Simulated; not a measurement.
# Se2F8Mo, r2SCAN: a self-consistent calculation at fixed positions

Program: an electronic-structure code (development build), plane waves with its own PAW datasets. The cell is a known structure type with other elements put in, at an estimated volume. It was generated, and needn't be a real material.

## Input

Lengths are in Å, energies in eV and positions fractional. Keys for the starting density, mixing and convergence are left out.

```yaml
crystal:
  lattice:
    - [0.0, 4.161998, 0.0]
    - [11.152316, -2.080999, 0.0]
    - [0.0, 0.0, -4.748357]
  atoms:
    - { symbol: Se, position: [0.1866, 0.3732, 0.0246] }
    - { symbol: Se, position: [0.8134, 0.6268, 0.0246] }
    - { symbol: F, position: [0.189, 0.378, 0.4823] }
    - { symbol: F, position: [0.811, 0.622, 0.4823] }
    - { symbol: F, position: [0.0961, 0.1922, 0.9064] }
    - { symbol: F, position: [0.9039, 0.8078, 0.9064] }
    - { symbol: Mo, position: [0.0, 0.0, 0.0284] }
    - { symbol: F, position: [0.7018, 0.4036, 0.8885] }
    - { symbol: F, position: [0.2982, 0.5964, 0.8885] }
    - { symbol: F, position: [0.0, 0.0, 0.4446] }
    - { symbol: F, position: [0.5, 0.0, 0.0704] }
kpoints:
  mp_grid: { grid: [5, 2, 4], shift: [0.5, 0.0, 0.5] }
magnetization:
  spin_polarized: false
scf:
  occupations: { method: fermi_dirac }
  lower_state_search: "off"
hamiltonian:
  pseudopotentials: { kind: paw }
  xc: r2scan
basis:
  ecutwfc: 500
```

## Result

- Free energy: -22390.2497 eV per cell, -2035.4772 eV per atom (its zero depends on the PAW datasets)
- Energy extrapolated to zero smearing: -22390.0696 eV per cell
- Valence electrons: 102
- k-points at the start of the run: 12
- Spin: not polarised

Electrons near each atom are the smooth valence density's integral over a sphere (radii in Å: Se 1.40, F 0.96, Mo 1.40). The spheres may overlap, only waves up to 11 Å⁻¹ are summed, and the values aren't ionic charges.

| Atom | Electrons |
|---|---|
| Se 1 | 14.42 |
| Se 2 | 14.42 |
| F 3 | 6.57 |
| F 4 | 6.57 |
| F 5 | 6.64 |
| F 6 | 6.64 |
| Mo 7 | 12.25 |
| F 8 | 6.60 |
| F 9 | 6.60 |
| F 10 | 6.69 |
| F 11 | 6.72 |

Long-wave Fourier components of the smooth valence density, as its integral over the cell times exp(-iG·r), in electrons:

| h k l | d, Å | Re | Im |
|---|---|---|---|
| 0 1 0 | 11.152 | -11.0 | 0.00 |
| 0 2 0 | 5.576 | 18.9 | 0.00 |
| 0 0 1 | 4.748 | 43.2 | 3.11 |
| 0 1 1 | 4.369 | -3.07 | -7.07 |
| 0 1 -1 | 4.369 | -3.07 | 7.07 |
| 1 0 0 | 4.091 | 30.3 | 0.00 |
| 1 -1 0 | 4.091 | 30.3 | 0.00 |
| 0 3 0 | 3.717 | 38.5 | 0.00 |
| 1 1 0 | 3.632 | -17.3 | 0.00 |
| 1 -2 0 | 3.632 | -17.3 | 0.00 |
| 0 2 1 | 3.615 | 3.35 | -8.39 |
| 0 2 -1 | 3.615 | 3.35 | 8.39 |
| 1 0 1 | 3.099 | 6.65 | 0.18 |
| 1 0 -1 | 3.099 | 6.65 | -0.18 |

This state isn't known to be the ground state.
